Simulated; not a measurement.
# Ag3O7SmBa2, a composed functional: a self-consistent calculation at fixed positions

Program: an electronic-structure code (development build), plane waves with its own PAW datasets. The cell is a known structure type with other elements put in, at an estimated volume. It was generated, and needn't be a real material.

## Input

Lengths are in Å, energies in eV and positions fractional. Keys for the starting density, mixing and convergence are left out.

```yaml
crystal:
  lattice:
    - [3.967132, 0.0, 0.0]
    - [0.0, 4.024836, 0.0]
    - [0.0, 0.0, 12.090995]
  atoms:
    - { symbol: Ag, position: [0.0, 0.0, 0.0] }
    - { symbol: O, position: [0.0, 0.5, 0.0] }
    - { symbol: Sm, position: [0.5, 0.5, 0.5] }
    - { symbol: O, position: [0.5, 0.0, 0.361] }
    - { symbol: O, position: [0.5, 0.0, 0.639] }
    - { symbol: O, position: [0.0, 0.5, 0.357] }
    - { symbol: O, position: [0.0, 0.5, 0.643] }
    - { symbol: Ag, position: [0.0, 0.0, 0.35] }
    - { symbol: Ag, position: [0.0, 0.0, 0.65] }
    - { symbol: O, position: [0.0, 0.0, 0.166] }
    - { symbol: O, position: [0.0, 0.0, 0.834] }
    - { symbol: Ba, position: [0.5, 0.5, 0.1824] }
    - { symbol: Ba, position: [0.5, 0.5, 0.8176] }
kpoints:
  mp_grid: { grid: [5, 5, 2], shift: [0.5, 0.5, 0.5] }
magnetization:
  spin_polarized: false
scf:
  occupations: { method: cold, width: 0.2024 }
  lower_state_search: "off"
hamiltonian:
  pseudopotentials: { kind: paw }
  xc: { exchange: { b88: 0.87, rpbe: 0.13 }, correlation: pbe }
basis:
  ecutwfc: 420
```

## Result

- Free energy: -47012.0942 eV per cell, -3616.3149 eV per atom (its zero depends on the PAW datasets)
- Energy extrapolated to zero smearing: -47012.0155 eV per cell
- Valence electrons: 135
- k-points at the start of the run: 9
- Spin: not polarised

Electrons near each atom are the smooth valence density's integral over a sphere (radii in Å: Ag 1.40, O 0.95, Sm 1.40, Ba 1.40). The spheres may overlap, only waves up to 11 Å⁻¹ are summed, and the values aren't ionic charges.

| Atom | Electrons |
|---|---|
| Ag 1 | 18.54 |
| O 2 | 5.63 |
| Sm 3 | 13.56 |
| O 4 | 5.68 |
| O 5 | 5.68 |
| O 6 | 5.67 |
| O 7 | 5.67 |
| Ag 8 | 18.68 |
| Ag 9 | 18.68 |
| O 10 | 5.62 |
| O 11 | 5.62 |
| Ba 12 | 7.40 |
| Ba 13 | 7.40 |

Long-wave Fourier components of the smooth valence density, as its integral over the cell times exp(-iG·r), in electrons:

| h k l | d, Å | Re | Im |
|---|---|---|---|
| 0 0 1 | 12.091 | -13.9 | 0.00 |
| 0 0 2 | 6.045 | 5.41 | 0.00 |
| 0 0 3 | 4.030 | 34.9 | 0.00 |
| 0 1 0 | 4.025 | 28.1 | 0.00 |
| 1 0 0 | 3.967 | 38.6 | 0.00 |
| 0 1 1 | 3.819 | 3.67 | 0.00 |
| 0 1 -1 | 3.819 | 3.67 | 0.00 |
| 1 0 1 | 3.769 | 14.3 | 0.00 |
| 1 0 -1 | 3.769 | 14.3 | 0.00 |
| 0 1 2 | 3.350 | -7.99 | 0.00 |
| 0 1 -2 | 3.350 | -7.99 | 0.00 |
| 1 0 2 | 3.317 | 0.67 | 0.00 |
| 1 0 -2 | 3.317 | 0.67 | 0.00 |
| 0 0 4 | 3.023 | -16.8 | 0.00 |

This state isn't known to be the ground state.
